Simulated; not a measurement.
# Ce2P2, PBE +U: a self-consistent calculation at fixed positions

Program: an electronic-structure code (development build), plane waves with its own PAW datasets. The cell is a known structure type with other elements put in, at an estimated volume. It was generated, and needn't be a real material.

## Input

Lengths are in Å, energies in eV and positions fractional. Keys for the starting density, mixing and convergence are left out.

```yaml
crystal:
  lattice:
    - [2.96162823, 2.96162823, 0.0]
    - [-2.96162823, 2.96162823, 0.0]
    - [0.0, 0.0, 5.92325646]
  atoms:
    - { symbol: Ce, position: [0.0, 0.0, 0.0], spin: 1.0 }
    - { symbol: Ce, position: [0.5, 0.5, 0.5], spin: -1.0 }
    - { symbol: P, position: [0.0, 0.0, 0.5] }
    - { symbol: P, position: [0.5, 0.5, 0.0] }
kpoints:
  mp_grid: { grid: [4, 4, 3], shift: [0.0, 0.0, 0.5] }
magnetization:
  spin_polarized: true
scf:
  occupations: { method: gaussian, width: 0.0417 }
hamiltonian:
  pseudopotentials: { kind: paw }
  xc: pbe
  hubbard:
    sites: [{ species: Ce, l: f, u_eff: 3.72 }]
    projectors: all-electron-ortho-atomic
basis:
  ecutwfc: 420
```

## Result

- Free energy: -14667.3791 eV per cell, -3666.8448 eV per atom (its zero depends on the PAW datasets)
- Energy extrapolated to zero smearing: -14667.3790 eV per cell
- Valence electrons: 34
- k-points at the start of the run: 26 (the crystal's symmetry wasn't imposed)
- Spin: collinear
- Total spin moment of the cell: about 0.0 μB

Electrons near each atom are the smooth valence density's integral over a sphere (radii in Å: Ce 1.40, P 1.39). The spheres may overlap, only waves up to 11 Å⁻¹ are summed, and the values aren't ionic charges. The spin moments are the program's own, from other spheres that don't overlap.

| Atom | Electrons | Spin moment, μB |
|---|---|---|
| Ce 1 | 9.29 | 0.95 |
| Ce 2 | 9.29 | -0.95 |
| P 3 | 4.57 | 0.02 |
| P 4 | 4.57 | -0.02 |

Long-wave Fourier components of the smooth valence density, as its integral over the cell times exp(-iG·r), in electrons:

| h k l | d, Å | Re | Im |
|---|---|---|---|
| 0 1 1 | 3.420 | 6.37 | 0.00 |
| 0 1 -1 | 3.420 | 6.37 | 0.00 |
| 1 0 1 | 3.420 | 6.37 | 0.00 |
| 1 0 -1 | 3.420 | 6.37 | 0.00 |
| 0 0 2 | 2.962 | 12.5 | 0.00 |
| 1 1 0 | 2.962 | 12.6 | 0.00 |
| 1 -1 0 | 2.962 | 12.6 | 0.00 |
| 0 2 0 | 2.094 | 4.53 | 0.00 |
| 1 1 2 | 2.094 | 4.58 | 0.00 |
| 1 1 -2 | 2.094 | 4.58 | 0.00 |
| 1 -1 2 | 2.094 | 4.58 | 0.00 |
| 1 -1 -2 | 2.094 | 4.58 | 0.00 |
| 2 0 0 | 2.094 | 4.59 | 0.00 |
| 0 1 3 | 1.786 | 1.74 | 0.00 |

This state isn't known to be the ground state. An open f shell has many self-consistent states, and a run often ends in a higher one.
